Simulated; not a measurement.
# CaTiO3, B3LYP: a self-consistent calculation at fixed positions

Program: an electronic-structure code (development build), plane waves with its own PAW datasets. The cell matches entry 1011210 of the Crystallography Open Database, at 0.975 times its volume per atom.

## Input

Lengths are in Å, energies in eV and positions fractional. Keys for the starting density, mixing and convergence are left out.

```yaml
crystal:
  lattice:
    - [2.628801, 2.660533, 0.0]
    - [2.628801, -2.660533, 0.0]
    - [0.0, 0.0, -3.745372]
  atoms:
    - { symbol: Ca, position: [0.5, 0.5, 0.0] }
    - { symbol: Ti, position: [0.0, 0.0, 0.5] }
    - { symbol: O, position: [0.0, 0.0, 0.0] }
    - { symbol: O, position: [0.5, 0.0, 0.5] }
    - { symbol: O, position: [0.0, 0.5, 0.5] }
kpoints:
  mp_grid: { grid: [3, 3, 3], shift: [0, 0, 0] }
magnetization:
  spin_polarized: false
scf:
  occupations: { method: fermi_dirac }
hamiltonian:
  pseudopotentials: { kind: paw }
  xc: b3lyp
basis:
  ecutwfc: 420
```

## Result

The hybrid ran on the mesh above. Its free energy and density were then corrected to a 5×5×5 mesh, by adding the change that a BLYP run showed between the two meshes.

- Free energy: -6044.7359 eV per cell, -1208.9472 eV per atom (its zero depends on the PAW datasets)
- Valence electrons: 40
- k-points at the start of the run: 8
- Spin: not polarised

Electrons near each atom are the smooth valence density's integral over a sphere (radii in Å: Ca 1.40, Ti 1.40, O 0.95). The spheres may overlap, only waves up to 11 Å⁻¹ are summed, and the values aren't ionic charges.

| Atom | Electrons |
|---|---|
| Ca 1 | 8.41 |
| Ti 2 | 12.90 |
| O 3 | 5.88 |
| O 4 | 5.88 |
| O 5 | 5.88 |

Long-wave Fourier components of the smooth valence density, as its integral over the cell times exp(-iG·r), in electrons:

| h k l | d, Å | Re | Im |
|---|---|---|---|
| 0 0 1 | 3.745 | -6.83 | 0.00 |
| 0 1 0 | 3.740 | 6.82 | 0.00 |
| 1 0 0 | 3.740 | 6.82 | 0.00 |
| 1 -1 0 | 2.660 | 7.28 | 0.00 |
| 0 1 1 | 2.646 | -7.24 | 0.00 |
| 0 1 -1 | 2.646 | -7.24 | 0.00 |
| 1 0 1 | 2.646 | -7.24 | 0.00 |
| 1 0 -1 | 2.646 | -7.24 | 0.00 |
| 1 1 0 | 2.629 | 7.20 | 0.00 |
| 1 -1 1 | 2.169 | 9.06 | 0.00 |
| 1 -1 -1 | 2.169 | 9.06 | 0.00 |
| 1 1 1 | 2.152 | 8.96 | 0.00 |
| 1 1 -1 | 2.152 | 8.96 | 0.00 |
| 0 0 2 | 1.873 | 16.0 | 0.00 |

This state isn't known to be the ground state.
